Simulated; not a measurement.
# Se6Si2Hf6, BLYP: a self-consistent calculation at fixed positions

Program: an electronic-structure code (development build), plane waves with its own PAW datasets. The cell is a known structure type with other elements put in, then strained and with its atoms displaced. It was generated, and needn't be a real material.

## Input

Lengths are in Å, energies in eV and positions fractional. Keys for the starting density, mixing and convergence are left out.

```yaml
crystal:
  lattice:
    - [4.233277, 6.111107, -0.013344]
    - [4.164646, -6.062474, 0.055325]
    - [3.522821, 0.060465, -7.060798]
  atoms:
    - { symbol: Se, position: [0.625538, 0.645554, 0.111579] }
    - { symbol: Se, position: [0.369897, 0.378732, 0.872065] }
    - { symbol: Si, position: [0.884309, 0.875903, 0.145323] }
    - { symbol: Si, position: [0.123105, 0.126965, 0.849542] }
    - { symbol: Hf, position: [0.520902, 0.030092, 0.97576] }
    - { symbol: Hf, position: [0.001799, 0.480059, 0.023587] }
    - { symbol: Hf, position: [0.792084, 0.775046, 0.69194] }
    - { symbol: Hf, position: [0.202681, 0.204286, 0.323042] }
    - { symbol: Hf, position: [0.378873, 0.690265, 0.481864] }
    - { symbol: Hf, position: [0.640256, 0.349388, 0.522966] }
    - { symbol: Se, position: [0.055361, 0.753927, 0.276586] }
    - { symbol: Se, position: [0.264105, 0.938069, 0.703492] }
    - { symbol: Se, position: [0.940007, 0.265201, 0.71076] }
    - { symbol: Se, position: [0.736936, 0.03419, 0.290777] }
kpoints:
  mp_grid: { grid: [3, 3, 3], shift: [0.0, 0.0, 0.5] }
magnetization:
  spin_polarized: false
scf:
  occupations: { method: fermi_dirac }
  lower_state_search: "off"
hamiltonian:
  pseudopotentials: { kind: paw }
  xc: blyp
basis:
  ecutwfc: 420
```

## Result

- Free energy: -128624.8068 eV per cell, -9187.4862 eV per atom (its zero depends on the PAW datasets)
- Energy extrapolated to zero smearing: -128624.5414 eV per cell
- Valence electrons: 260
- k-points at the start of the run: 14
- Spin: not polarised

Electrons near each atom are the smooth valence density's integral over a sphere (radii in Å: Se 1.40, Si 1.40, Hf 1.40). The spheres may overlap, only waves up to 11 Å⁻¹ are summed, and the values aren't ionic charges.

| Atom | Electrons |
|---|---|
| Se 1 | 15.15 |
| Se 2 | 15.18 |
| Si 3 | 4.18 |
| Si 4 | 3.83 |
| Hf 5 | 23.69 |
| Hf 6 | 23.68 |
| Hf 7 | 23.65 |
| Hf 8 | 23.62 |
| Hf 9 | 23.73 |
| Hf 10 | 23.69 |
| Se 11 | 15.20 |
| Se 12 | 15.08 |
| Se 13 | 15.09 |
| Se 14 | 15.25 |

Long-wave Fourier components of the smooth valence density, as its integral over the cell times exp(-iG·r), in electrons:

| h k l | d, Å | Re | Im |
|---|---|---|---|
| 0 0 1 | 7.078 | -7.95 | 2.49 |
| 1 0 0 | 6.421 | -9.80 | 5.00 |
| 0 1 0 | 6.391 | -0.75 | 0.02 |
| 1 -1 0 | 6.086 | -1.88 | 1.31 |
| 1 0 1 | 6.043 | -1.28 | -5.30 |
| 0 1 1 | 5.962 | 0.56 | -7.08 |
| 1 -1 1 | 4.641 | -10.5 | 2.30 |
| 1 -1 -1 | 4.589 | -27.0 | 6.30 |
| 1 1 1 | 4.178 | -55.4 | 14.6 |
| 0 1 -1 | 4.057 | -2.86 | -4.59 |
| 1 0 -1 | 4.047 | 17.5 | 10.4 |
| 1 0 2 | 3.768 | -9.31 | -9.30 |
| 1 1 0 | 3.767 | -23.4 | -5.73 |
| 0 1 2 | 3.734 | -10.6 | 7.53 |

This state isn't known to be the ground state.
